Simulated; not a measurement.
# Ba3Cr2O8, PBEsol +U: a self-consistent calculation at fixed positions

Program: an electronic-structure code (development build), plane waves with its own PAW datasets. The cell is disordered. It was generated, and needn't be a real material.

## Input

Lengths are in Å, energies in eV and positions fractional. Keys for the starting density, mixing and convergence are left out.

```yaml
crystal:
  lattice:
    - [5.926969, 0.462766, 0.146016]
    - [-0.204818, 5.531637, -1.151084]
    - [0.734527, -0.877375, 6.999648]
  symmetry: { detect: false, time_reversal: true }
  atoms:
    - { symbol: Ba, position: [0.077052, 0.789366, 0.224275] }
    - { symbol: Ba, position: [0.323217, 0.150202, 0.730354] }
    - { symbol: Ba, position: [0.747106, 0.389963, 0.442125] }
    - { symbol: Cr, position: [0.600382, 0.602909, 0.098144], spin: 3.0 }
    - { symbol: Cr, position: [0.728475, 0.9515, 0.928203], spin: 3.0 }
    - { symbol: O, position: [0.149379, 0.281417, 0.123712] }
    - { symbol: O, position: [0.385307, 0.689801, 0.442223] }
    - { symbol: O, position: [0.462875, 0.248235, 0.124501] }
    - { symbol: O, position: [0.205054, 0.590154, 0.615333] }
    - { symbol: O, position: [0.63427, 0.849798, 0.415922] }
    - { symbol: O, position: [0.209223, 0.368274, 0.373892] }
    - { symbol: O, position: [0.506272, 0.638218, 0.810172] }
    - { symbol: O, position: [0.093446, 0.80738, 0.849527] }
kpoints:
  mp_grid: { grid: [3, 4, 3], shift: [0.5, 0.0, 0.5] }
magnetization:
  spin_polarized: true
scf:
  occupations: { method: fermi_dirac }
  lower_state_search: standard
hamiltonian:
  pseudopotentials: { kind: paw }
  xc: pbesol
  hubbard: { projectors: atomic, sites: [{ species: Cr, l: d, u_eff: 1.5 }] }
basis:
  ecutwfc: 420
```

## Result

- Free energy: -28758.8621 eV per cell, -2212.2202 eV per atom (its zero depends on the PAW datasets)
- Energy extrapolated to zero smearing: -28758.7631 eV per cell
- Valence electrons: 106
- k-points at the start of the run: 19
- Spin: collinear
- Total spin moment of the cell: about 0.5 μB

Electrons near each atom are the smooth valence density's integral over a sphere (radii in Å: Ba 1.40, Cr 1.40, O 0.95). The spheres may overlap, only waves up to 11 Å⁻¹ are summed, and the values aren't ionic charges. The spin moments are the program's own, from other spheres that don't overlap.

| Atom | Electrons | Spin moment, μB |
|---|---|---|
| Ba 1 | 7.40 | 0.02 |
| Ba 2 | 7.37 | -0.01 |
| Ba 3 | 7.39 | 0.01 |
| Cr 4 | 13.00 | 3.36 |
| Cr 5 | 12.93 | -3.19 |
| O 6 | 5.41 | 0.18 |
| O 7 | 5.43 | -0.13 |
| O 8 | 5.44 | 0.20 |
| O 9 | 5.39 | -0.08 |
| O 10 | 5.49 | -0.09 |
| O 11 | 5.41 | -0.03 |
| O 12 | 5.47 | 0.00 |
| O 13 | 5.44 | 0.17 |

Long-wave Fourier components of the smooth valence density, as its integral over the cell times exp(-iG·r), in electrons:

| h k l | d, Å | Re | Im |
|---|---|---|---|
| 0 0 1 | 6.643 | 10.1 | -7.75 |
| 1 0 0 | 5.887 | -16.8 | -2.01 |
| 0 1 0 | 5.329 | -7.49 | 14.7 |
| 0 1 -1 | 5.057 | 15.1 | -8.41 |
| 1 0 1 | 4.739 | -1.03 | 11.9 |
| 1 0 -1 | 4.134 | -5.80 | 11.3 |
| 1 1 0 | 4.114 | -2.02 | 4.53 |
| 1 -1 1 | 3.894 | 16.6 | -9.17 |
| 1 -1 0 | 3.806 | 15.7 | 12.1 |
| 1 1 -1 | 3.781 | 4.58 | 1.71 |
| 0 1 1 | 3.612 | 3.59 | 11.7 |
| 0 1 -2 | 3.365 | 9.73 | -11.7 |
| 0 0 2 | 3.321 | 6.26 | 4.56 |
| 1 1 1 | 3.270 | -7.31 | 6.50 |

This state isn't known to be the ground state.
